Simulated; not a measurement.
# Rb2CoCl4, a composed functional: a self-consistent calculation at fixed positions

Program: an electronic-structure code (development build), plane waves with its own PAW datasets. The cell is a known structure type with other elements put in, at an estimated volume. It was generated, and needn't be a real material.

## Input

Lengths are in Å, energies in eV and positions fractional. Keys for the starting density, mixing and convergence are left out.

```yaml
crystal:
  lattice:
    - [0.0, 5.195827, 0.0]
    - [5.195827, 0.0, 0.0]
    - [2.597914, 2.597914, -7.967036]
  atoms:
    - { symbol: Rb, position: [0.362, 0.362, 0.276] }
    - { symbol: Rb, position: [0.638, 0.638, 0.724] }
    - { symbol: Co, position: [0.0, 0.0, 0.0] }
    - { symbol: Cl, position: [0.6544, 0.1544, 0.6912] }
    - { symbol: Cl, position: [0.1544, 0.6544, 0.6912] }
    - { symbol: Cl, position: [0.3456, 0.8456, 0.3088] }
    - { symbol: Cl, position: [0.8456, 0.3456, 0.3088] }
kpoints:
  mp_grid: { grid: [2, 2, 2], shift: [0, 0, 0] }
magnetization:
  spin_polarized: false
scf:
  occupations: { method: fermi_dirac, width: 0.1419 }
hamiltonian:
  pseudopotentials: { kind: paw }
  xc:
    exchange: pbe
    correlation: pbe
    exx: { coeff: 0.107, omega: 0.155 }
basis:
  ecutwfc: 420
```

## Result

The hybrid ran on the mesh above. Its free energy and density were then corrected to a 4×4×3 mesh, by adding the change that a PBE run showed between the two meshes.

- Free energy: -15978.7605 eV per cell, -2282.6801 eV per atom (its zero depends on the PAW datasets)
- Valence electrons: 63
- k-points at the start of the run: 4
- Spin: not polarised

Electrons near each atom are the smooth valence density's integral over a sphere (radii in Å: Rb 1.40, Co 1.39, Cl 1.28). The spheres may overlap, only waves up to 11 Å⁻¹ are summed, and the values aren't ionic charges.

| Atom | Electrons |
|---|---|
| Rb 1 | 7.70 |
| Rb 2 | 7.70 |
| Co 3 | 15.54 |
| Cl 4 | 6.22 |
| Cl 5 | 6.22 |
| Cl 6 | 6.22 |
| Cl 7 | 6.22 |

Long-wave Fourier components of the smooth valence density, as the integral over the cell of the density times exp(-iG·r), in electrons:

| h k l | d, Å | Re | Im |
|---|---|---|---|
| 0 0 1 | 7.967 | 4.03 | 0.00 |
| 0 1 0 | 4.940 | 6.43 | 0.00 |
| 0 1 1 | 4.940 | 6.43 | 0.00 |
| 1 0 0 | 4.940 | 6.43 | 0.00 |
| 1 0 1 | 4.940 | 6.43 | 0.00 |
| 0 0 2 | 3.983 | -11.3 | 0.00 |
| 0 1 2 | 3.714 | 22.7 | 0.00 |
| 1 0 2 | 3.714 | 22.7 | 0.00 |
| 0 1 -1 | 3.714 | 22.7 | 0.00 |
| 1 0 -1 | 3.714 | 22.7 | 0.00 |
| 1 1 1 | 3.674 | 5.97 | 0.00 |
| 1 -1 0 | 3.674 | 5.97 | 0.00 |
| 1 1 2 | 3.336 | 17.3 | 0.00 |
| 1 1 0 | 3.336 | 17.3 | 0.00 |

This state isn't known to be the ground state. Spin polarisation was switched off, and a magnetic state may lie much lower.
